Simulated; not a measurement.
# Mo2O4, PBE +U: a self-consistent calculation at fixed positions

Program: an electronic-structure code (development build), plane waves with its own PAW datasets. The cell is a known structure type with other elements put in, at an estimated volume. It was generated, and needn't be a real material.

## Input

Lengths are in Å, energies in eV and positions fractional. Keys for the starting density, mixing and convergence are left out.

```yaml
crystal:
  lattice:
    - [4.67577437, 0.0, 0.0]
    - [0.0, 4.67577437, 0.0]
    - [0.0, 0.0, 3.07362812]
  atoms:
    - { symbol: Mo, position: [0.0, 0.0, 0.0], spin: 2.0 }
    - { symbol: Mo, position: [0.5, 0.5, 0.5], spin: 2.0 }
    - { symbol: O, position: [0.304, 0.304, 0.0] }
    - { symbol: O, position: [0.696, 0.696, 0.0] }
    - { symbol: O, position: [0.804, 0.196, 0.5] }
    - { symbol: O, position: [0.196, 0.804, 0.5] }
kpoints:
  mp_grid: { grid: [4, 4, 6], shift: [0.5, 0.5, 0.5] }
magnetization:
  spin_polarized: true
scf:
  occupations: { method: gaussian, width: 0.0153 }
hamiltonian:
  pseudopotentials: { kind: paw }
  xc: pbe
  hubbard:
    projectors: all-electron-ortho-atomic
    sites: [{ species: Mo, l: d, u_eff: 1.82 }]
basis:
  ecutwfc: 420
```

## Result

- Free energy: -12178.9424 eV per cell, -2029.8237 eV per atom (its zero depends on the PAW datasets)
- Energy extrapolated to zero smearing: -12178.9424 eV per cell
- Valence electrons: 52
- k-points at the start of the run: 9
- Spin: collinear
- Total spin moment of the cell: about 4.0 μB

Electrons near each atom are the smooth valence density's integral over a sphere (radii in Å: Mo 1.40, O 0.95). The spheres may overlap, only waves up to 11 Å⁻¹ are summed, and the values aren't ionic charges. The spin moments are the program's own, from other spheres that don't overlap.

| Atom | Electrons | Spin moment, μB |
|---|---|---|
| Mo 1 | 13.17 | 1.19 |
| Mo 2 | 13.17 | 1.19 |
| O 3 | 5.81 | -0.01 |
| O 4 | 5.81 | -0.01 |
| O 5 | 5.81 | -0.01 |
| O 6 | 5.81 | -0.01 |

Long-wave Fourier components of the smooth valence density, as its integral over the cell times exp(-iG·r), in electrons:

| h k l | d, Å | Re | Im |
|---|---|---|---|
| 1 1 0 | 3.306 | 18.7 | 0.00 |
| 1 -1 0 | 3.306 | 18.7 | 0.00 |
| 0 1 1 | 2.568 | 7.44 | 0.00 |
| 0 1 -1 | 2.568 | 7.44 | 0.00 |
| 1 0 1 | 2.568 | 7.44 | 0.00 |
| 1 0 -1 | 2.568 | 7.44 | 0.00 |
| 1 1 1 | 2.251 | -12.5 | 0.00 |
| 1 1 -1 | 2.251 | -12.5 | 0.00 |
| 1 -1 1 | 2.251 | 12.5 | 0.00 |
| 1 -1 -1 | 2.251 | 12.5 | 0.00 |
| 1 2 0 | 2.091 | 7.68 | 0.00 |
| 1 -2 0 | 2.091 | -7.68 | 0.00 |
| 2 1 0 | 2.091 | 7.68 | 0.00 |
| 2 -1 0 | 2.091 | -7.68 | 0.00 |

This state isn't known to be the ground state.
